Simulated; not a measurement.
# Nb2O8Tb2, PBE +U: a self-consistent calculation at fixed positions

Program: an electronic-structure code (development build), plane waves with its own PAW datasets. The cell matches entry 7230067 of the Crystallography Open Database, at 1.042 times its volume per atom.

## Input

Lengths are in Å, energies in eV and positions fractional. Keys for the starting density, mixing and convergence are left out.

```yaml
crystal:
  lattice:
    - [3.63564406, 5.66963814, 0.0]
    - [3.63564406, -5.66963814, 0.0]
    - [3.43463699, 0.0, -3.93969399]
  atoms:
    - { symbol: Nb, position: [0.10545, 0.89455, 0.75], spin: 1.0 }
    - { symbol: Nb, position: [0.89455, 0.10545, 0.25], spin: 1.0 }
    - { symbol: O, position: [0.7884, 0.7234, 0.2032] }
    - { symbol: O, position: [0.2766, 0.2116, 0.2968] }
    - { symbol: O, position: [0.2116, 0.2766, 0.7968] }
    - { symbol: O, position: [0.7234, 0.7884, 0.7032] }
    - { symbol: O, position: [0.0534, 0.6358, 0.6583] }
    - { symbol: O, position: [0.3642, 0.9466, 0.8417] }
    - { symbol: O, position: [0.9466, 0.3642, 0.3417] }
    - { symbol: O, position: [0.6358, 0.0534, 0.1583] }
    - { symbol: Tb, position: [0.62886, 0.37114, 0.75], spin: -6.0 }
    - { symbol: Tb, position: [0.37114, 0.62886, 0.25], spin: -6.0 }
kpoints:
  mp_grid: { grid: [4, 4, 5], shift: [0.5, 0.5, 0.0] }
magnetization:
  spin_polarized: true
scf:
  occupations: { method: fermi_dirac, width: 0.0502 }
  lower_state_search: "off"
hamiltonian:
  pseudopotentials: { kind: paw }
  xc: pbe
  hubbard:
    projectors: all-electron-ortho-atomic
    sites:
      - { species: Nb, l: d, u_eff: 1.33 }
      - { species: O, l: p, u_eff: 2.08 }
basis:
  ecutwfc: 420
```

## Result

- Free energy: -33538.5404 eV per cell, -2794.8784 eV per atom (its zero depends on the PAW datasets)
- Energy extrapolated to zero smearing: -33538.5289 eV per cell
- Valence electrons: 112
- k-points at the start of the run: 26
- Spin: collinear
- Total spin moment of the cell: about -12.0 μB

Electrons near each atom are the smooth valence density's integral over a sphere (radii in Å: Nb 1.40, O 0.95, Tb 1.40). The spheres may overlap, only waves up to 11 Å⁻¹ are summed, and the values aren't ionic charges. The spin moments are the program's own, from other spheres that don't overlap.

| Atom | Electrons | Spin moment, μB |
|---|---|---|
| Nb 1 | 11.80 | 0.00 |
| Nb 2 | 11.80 | 0.00 |
| O 3 | 5.74 | -0.01 |
| O 4 | 5.74 | -0.01 |
| O 5 | 5.74 | -0.01 |
| O 6 | 5.74 | -0.01 |
| O 7 | 5.75 | -0.01 |
| O 8 | 5.75 | -0.01 |
| O 9 | 5.75 | -0.01 |
| O 10 | 5.75 | -0.01 |
| Tb 11 | 16.59 | -5.88 |
| Tb 12 | 16.59 | -5.88 |

Long-wave Fourier components of the smooth valence density, as its integral over the cell times exp(-iG·r), in electrons:

| h k l | d, Å | Re | Im |
|---|---|---|---|
| 1 -1 0 | 5.670 | 4.52 | 0.00 |
| 0 1 0 | 4.935 | -1.75 | 0.00 |
| 1 0 0 | 4.935 | -1.75 | 0.00 |
| 0 1 1 | 4.734 | 8.48 | 0.00 |
| 1 0 1 | 4.734 | -8.48 | 0.00 |
| 1 -1 1 | 3.235 | 38.6 | 0.00 |
| 1 -1 -1 | 3.235 | -38.6 | 0.00 |
| 1 -2 0 | 3.112 | 5.50 | 0.00 |
| 2 -1 0 | 3.112 | 5.50 | 0.00 |
| 1 -2 -1 | 3.059 | 0.61 | 0.00 |
| 2 -1 1 | 3.059 | -0.61 | 0.00 |
| 0 2 1 | 3.058 | -36.0 | 0.00 |
| 2 0 1 | 3.058 | 36.0 | 0.00 |
| 2 -2 0 | 2.835 | -12.0 | 0.00 |

This state isn't known to be the ground state. An open f shell has many self-consistent states, and a run often ends in a higher one.
